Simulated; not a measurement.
# Se4As2I2, a composed functional: a self-consistent calculation at fixed positions

Program: an electronic-structure code (development build), plane waves with its own PAW datasets. The cell is a known structure type with other elements put in, then strained and with its atoms displaced. It was generated, and needn't be a real material.

## Input

Lengths are in Å, energies in eV and positions fractional. Keys for the starting density, mixing and convergence are left out.

```yaml
crystal:
  lattice:
    - [4.066605, -0.164143, 0.006683]
    - [-0.509061, 12.544953, -0.013677]
    - [0.007811, -0.005155, 4.438884]
  atoms:
    - { symbol: Se, position: [0.466654, 0.082688, 0.18782] }
    - { symbol: Se, position: [0.541146, 0.415816, 0.194278] }
    - { symbol: Se, position: [0.497253, 0.918861, 0.772232] }
    - { symbol: Se, position: [0.508777, 0.592345, 0.816891] }
    - { symbol: As, position: [0.034176, 0.997064, 0.499826] }
    - { symbol: As, position: [0.016319, 0.494244, 0.486637] }
    - { symbol: I, position: [0.951278, 0.235516, 0.710911] }
    - { symbol: I, position: [0.974582, 0.737177, 0.297597] }
kpoints:
  mp_grid: { grid: [5, 2, 4], shift: [0.0, 0.5, 0.0] }
magnetization:
  spin_polarized: false
scf:
  occupations: { method: gaussian, width: 0.2637 }
  lower_state_search: "off"
hamiltonian:
  pseudopotentials: { kind: paw }
  xc:
    exchange: { pbe: { weight: 1.0, kappa: 0.835, mu: 0.1148 } }
    correlation: lyp
total_charge: 1
basis:
  ecutwfc: 420
```

## Result

- Free energy: -46080.9331 eV per cell, -5760.1166 eV per atom (its zero depends on the PAW datasets)
- Energy extrapolated to zero smearing: -46080.8328 eV per cell
- Valence electrons: 127
- k-points at the start of the run: 20
- Spin: not polarised

Electrons near each atom are the smooth valence density's integral over a sphere (radii in Å: Se 1.40, As 1.40, I 1.40). The spheres may overlap, only waves up to 11 Å⁻¹ are summed, and the values aren't ionic charges.

| Atom | Electrons |
|---|---|
| Se 1 | 14.74 |
| Se 2 | 14.72 |
| Se 3 | 14.75 |
| Se 4 | 14.62 |
| As 5 | 13.80 |
| As 6 | 13.64 |
| I 7 | 14.87 |
| I 8 | 14.88 |

Long-wave Fourier components of the smooth valence density, as its integral over the cell times exp(-iG·r), in electrons:

| h k l | d, Å | Re | Im |
|---|---|---|---|
| 0 1 0 | 12.514 | 0.82 | 0.30 |
| 0 2 0 | 6.257 | 25.0 | -4.42 |
| 0 0 1 | 4.439 | -14.4 | -0.31 |
| 0 1 -1 | 4.186 | -2.14 | -5.77 |
| 0 1 1 | 4.181 | -2.67 | 3.09 |
| 0 3 0 | 4.171 | 2.72 | -0.91 |
| 1 0 0 | 4.057 | -2.77 | 3.10 |
| 1 -1 0 | 3.954 | -2.55 | -6.34 |
| 1 1 0 | 3.771 | 0.98 | -7.29 |
| 0 2 -1 | 3.624 | -9.32 | -1.93 |
| 0 2 1 | 3.617 | -8.31 | -5.18 |
| 1 -2 0 | 3.537 | -19.9 | -6.30 |
| 1 2 0 | 3.285 | -24.5 | -9.55 |
| 0 4 0 | 3.128 | 16.4 | 10.8 |

This state isn't known to be the ground state.
